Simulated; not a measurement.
# Y2O4Cu2, r2SCAN: a self-consistent calculation at fixed positions

Program: an electronic-structure code (development build), plane waves with its own PAW datasets. The cell matches entry 1531596 of the Crystallography Open Database, at 0.970 times its volume per atom.

## Input

Lengths are in Å, energies in eV and positions fractional. Keys for the starting density, mixing and convergence are left out.

```yaml
crystal:
  lattice:
    - [3.50272864, 0.0, 0.0]
    - [-1.75136432, 3.03344793, 0.0]
    - [0.0, 0.0, 11.28708698]
  atoms:
    - { symbol: "Y", position: [0.0, 0.0, 0.0] }
    - { symbol: "Y", position: [0.0, 0.0, 0.5] }
    - { symbol: O, position: [0.3333, 0.6667, 0.0905] }
    - { symbol: O, position: [0.6666, 0.3333, 0.5905] }
    - { symbol: O, position: [0.3333, 0.6667, 0.4095] }
    - { symbol: O, position: [0.6667, 0.3334, 0.9095] }
    - { symbol: Cu, position: [0.3333, 0.6667, 0.25] }
    - { symbol: Cu, position: [0.6666, 0.3333, 0.75] }
kpoints:
  mp_grid: { grid: [6, 6, 2], shift: [0.0, 0.0, 0.5] }
magnetization:
  spin_polarized: false
scf:
  occupations: { method: fermi_dirac }
hamiltonian:
  pseudopotentials: { kind: paw }
  xc: r2scan
basis:
  ecutwfc: 500
```

## Result

- Free energy: -23266.6180 eV per cell, -2908.3273 eV per atom (its zero depends on the PAW datasets)
- Energy extrapolated to zero smearing: -23266.6180 eV per cell
- Valence electrons: 84
- k-points at the start of the run: 36
- Spin: not polarised

Electrons near each atom are the smooth valence density's integral over a sphere (radii in Å: Y 1.40, O 0.95, Cu 1.40). The spheres may overlap, only waves up to 11 Å⁻¹ are summed, and the values aren't ionic charges.

| Atom | Electrons |
|---|---|
| Y 1 | 9.07 |
| Y 2 | 9.07 |
| O 3 | 5.82 |
| O 4 | 5.82 |
| O 5 | 5.82 |
| O 6 | 5.82 |
| Cu 7 | 19.14 |
| Cu 8 | 19.14 |

Long-wave Fourier components of the smooth valence density, as its integral over the cell times exp(-iG·r), in electrons:

| h k l | d, Å | Re | Im |
|---|---|---|---|
| 0 0 2 | 5.644 | -8.41 | 0.00 |
| 1 0 0 | 3.034 | -13.2 | -0.01 |
| 1 -1 0 | 3.034 | -13.2 | -0.01 |
| 0 1 0 | 3.033 | -13.2 | 0.00 |
| 1 0 1 | 2.929 | -33.2 | -0.01 |
| 1 0 -1 | 2.929 | 33.3 | 0.01 |
| 1 -1 1 | 2.929 | 33.2 | 0.01 |
| 1 -1 -1 | 2.929 | -33.2 | -0.01 |
| 0 1 1 | 2.929 | 33.3 | 0.00 |
| 0 1 -1 | 2.929 | -33.3 | 0.00 |
| 0 0 4 | 2.822 | 27.1 | 0.00 |
| 1 0 2 | 2.672 | 19.4 | 0.01 |
| 1 0 -2 | 2.672 | 19.4 | 0.00 |
| 1 -1 2 | 2.672 | 19.4 | 0.00 |

This state isn't known to be the ground state.
